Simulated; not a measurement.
# Sb2O4CsEu, r2SCAN: a self-consistent calculation at fixed positions

Program: an electronic-structure code (development build), plane waves with its own PAW datasets. The cell is a known structure type with other elements put in, then strained and with its atoms displaced. It was generated, and needn't be a real material.

## Input

Lengths are in Å, energies in eV and positions fractional. Keys for the starting density, mixing and convergence are left out.

```yaml
crystal:
  lattice:
    - [4.10441, -0.001362, -0.022858]
    - [-0.001362, 4.102873, -0.04166]
    - [-0.052615, -0.095895, 9.291528]
  atoms:
    - { symbol: Sb, position: [0.495502, 0.496633, 0.715039] }
    - { symbol: Sb, position: [0.572662, 0.485991, 0.294071] }
    - { symbol: O, position: [0.480019, 0.977514, 0.853976] }
    - { symbol: O, position: [0.021953, 0.451403, 0.859113] }
    - { symbol: O, position: [0.528249, 0.981263, 0.163157] }
    - { symbol: O, position: [0.988043, 0.543828, 0.179817] }
    - { symbol: Cs, position: [0.988189, 0.992484, 0.516524] }
    - { symbol: Eu, position: [0.981885, 0.003155, 0.996967] }
kpoints:
  mp_grid: { grid: [5, 5, 2], shift: [0.5, 0.0, 0.5] }
magnetization:
  spin_polarized: false
scf:
  occupations: { method: cold, width: 0.0926 }
hamiltonian:
  pseudopotentials: { kind: paw }
  xc: r2scan
basis:
  ecutwfc: 500
```

## Result

- Free energy: -29731.8514 eV per cell, -3716.4814 eV per atom (its zero depends on the PAW datasets)
- Energy extrapolated to zero smearing: -29731.8501 eV per cell
- Valence electrons: 80
- k-points at the start of the run: 25
- Spin: not polarised

Electrons near each atom are the smooth valence density's integral over a sphere (radii in Å: Sb 1.40, O 0.95, Cs 1.40, Eu 1.40). The spheres may overlap, only waves up to 11 Å⁻¹ are summed, and the values aren't ionic charges.

| Atom | Electrons |
|---|---|
| Sb 1 | 12.84 |
| Sb 2 | 12.96 |
| O 3 | 5.57 |
| O 4 | 5.59 |
| O 5 | 5.55 |
| O 6 | 5.61 |
| Cs 7 | 6.75 |
| Eu 8 | 14.58 |

Long-wave Fourier components of the smooth valence density, as its integral over the cell times exp(-iG·r), in electrons:

| h k l | d, Å | Re | Im |
|---|---|---|---|
| 0 0 1 | 9.290 | 13.9 | 0.20 |
| 0 0 2 | 4.645 | -10.5 | 2.03 |
| 1 0 0 | 4.104 | -3.79 | 6.09 |
| 0 1 0 | 4.102 | -4.56 | 0.01 |
| 0 1 -1 | 3.781 | 11.2 | -0.51 |
| 1 0 -1 | 3.770 | 4.96 | 0.47 |
| 1 0 1 | 3.739 | 18.3 | -1.32 |
| 0 1 1 | 3.724 | 14.6 | 0.99 |
| 0 1 -2 | 3.107 | 26.4 | 1.56 |
| 0 0 3 | 3.096 | 1.69 | 5.24 |
| 1 0 -2 | 3.093 | 27.2 | -1.90 |
| 1 0 2 | 3.059 | 26.8 | -2.21 |
| 0 1 2 | 3.044 | 31.0 | -1.75 |
| 1 -1 0 | 2.903 | 11.0 | -1.33 |

This state isn't known to be the ground state.
